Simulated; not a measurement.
# Au, r2SCAN: a self-consistent calculation at fixed positions

Program: an electronic-structure code (development build), plane waves with its own PAW datasets. The system is an isolated atom, molecule or cluster in a periodic box.

## Input

Lengths are in Å, energies in eV and positions fractional. Keys for the starting density, mixing and convergence are left out.

```yaml
crystal:
  lattice:
    - [10.924321, 0.0, 0.0]
    - [0.0, 11.610851, 0.0]
    - [0.0, 0.0, 11.021465]
  atoms:
    - { symbol: Au, position: [0.454991, 0.628205, 0.778022] }
kpoints:
  mp_grid: { grid: [1, 1, 1], shift: [0.0, 0.0, 0.0] }
magnetization:
  spin_polarized: false
scf:
  occupations: { method: gaussian, width: 0.0233 }
  lower_state_search: "off"
hamiltonian:
  pseudopotentials: { kind: paw }
  xc: r2scan
basis:
  ecutwfc: 500
```

## Result

- Free energy: -13159.7540 eV per cell, -13159.7540 eV per atom (its zero depends on the PAW datasets)
- Energy extrapolated to zero smearing: -13159.7474 eV per cell
- Valence electrons: 19
- k-points at the start of the run: 1
- Spin: not polarised

Electrons near each atom are the smooth valence density's integral over a sphere (radii in Å: Au 1.40). The spheres may overlap, only waves up to 11 Å⁻¹ are summed, and the values aren't ionic charges.

| Atom | Electrons |
|---|---|
| Au 1 | 17.58 |

Long-wave Fourier components of the smooth valence density, as its integral over the cell times exp(-iG·r), in electrons:

| h k l | d, Å | Re | Im |
|---|---|---|---|
| 0 1 0 | 11.611 | -12.7 | 13.2 |
| 0 0 1 | 11.021 | 3.20 | 18.0 |
| 1 0 0 | 10.924 | -17.5 | -5.09 |
| 0 1 1 | 7.994 | -14.7 | -9.80 |
| 0 1 -1 | 7.994 | 10.4 | 14.3 |
| 1 1 0 | 7.956 | 15.3 | -8.80 |
| 1 -1 0 | 7.956 | 8.18 | 15.6 |
| 1 0 1 | 7.759 | 1.87 | -17.5 |
| 1 0 -1 | 7.759 | -7.77 | 15.7 |
| 1 1 1 | 6.451 | 10.9 | 13.0 |
| 1 1 -1 | 6.451 | -5.76 | -16.0 |
| 1 -1 1 | 6.451 | -13.4 | 10.4 |
| 1 -1 -1 | 6.451 | 16.2 | -5.12 |
| 0 2 0 | 5.805 | -0.67 | -16.5 |

This state isn't known to be the ground state.
